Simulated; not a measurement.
# Ti2Ta2N2, PBE: a self-consistent calculation at fixed positions

Program: an electronic-structure code (development build), plane waves with its own PAW datasets. The cell is a known structure type with other elements put in, at an estimated volume. It was generated, and needn't be a real material.

## Input

Lengths are in Å, energies in eV and positions fractional. Keys for the starting density, mixing and convergence are left out.

```yaml
crystal:
  lattice:
    - [3.032056, 0.0, 0.0]
    - [0.0, 3.032056, 0.0]
    - [0.0, 0.0, 7.67609]
  atoms:
    - { symbol: Ti, position: [0.0, 0.5, 0.9] }
    - { symbol: Ti, position: [0.5, 0.0, 0.1] }
    - { symbol: Ta, position: [0.0, 0.5, 0.335] }
    - { symbol: Ta, position: [0.5, 0.0, 0.665] }
    - { symbol: "N", position: [0.0, 0.5, 0.617] }
    - { symbol: "N", position: [0.5, 0.0, 0.383] }
kpoints:
  mp_grid: { grid: [6, 6, 3], shift: [0.0, 0.0, 0.5] }
magnetization:
  spin_polarized: false
scf:
  occupations: { method: fermi_dirac, width: 0.022 }
  lower_state_search: "off"
hamiltonian:
  pseudopotentials: { kind: paw }
  xc: pbe
total_charge: 1
basis:
  ecutwfc: 420
```

## Result

- Free energy: -25655.0223 eV per cell, -4275.8370 eV per atom (its zero depends on the PAW datasets)
- Energy extrapolated to zero smearing: -25655.0174 eV per cell
- Valence electrons: 59
- k-points at the start of the run: 20
- Spin: not polarised

Electrons near each atom are the smooth valence density's integral over a sphere (radii in Å: Ti 1.40, Ta 1.40, N 1.02). The spheres may overlap, only waves up to 11 Å⁻¹ are summed, and the values aren't ionic charges.

| Atom | Electrons |
|---|---|
| Ti 1 | 11.25 |
| Ti 2 | 11.25 |
| Ta 3 | 11.48 |
| Ta 4 | 11.48 |
| N 5 | 5.09 |
| N 6 | 5.09 |

Long-wave Fourier components of the smooth valence density, as its integral over the cell times exp(-iG·r), in electrons:

| h k l | d, Å | Re | Im |
|---|---|---|---|
| 0 0 1 | 7.676 | -0.87 | 0.00 |
| 0 0 2 | 3.838 | -1.92 | 0.00 |
| 0 1 1 | 2.820 | 0.00 | -2.00 |
| 0 1 -1 | 2.820 | 0.00 | 2.00 |
| 1 0 1 | 2.820 | 0.00 | 2.00 |
| 1 0 -1 | 2.820 | 0.00 | -2.00 |
| 0 0 3 | 2.559 | 9.83 | 0.00 |
| 0 1 2 | 2.379 | 0.00 | -14.0 |
| 0 1 -2 | 2.379 | 0.00 | 14.0 |
| 1 0 2 | 2.379 | 0.00 | 14.0 |
| 1 0 -2 | 2.379 | 0.00 | -14.0 |
| 1 1 0 | 2.144 | -23.0 | 0.00 |
| 1 -1 0 | 2.144 | -23.0 | 0.00 |
| 1 1 1 | 2.065 | -0.98 | 0.00 |

This state isn't known to be the ground state.
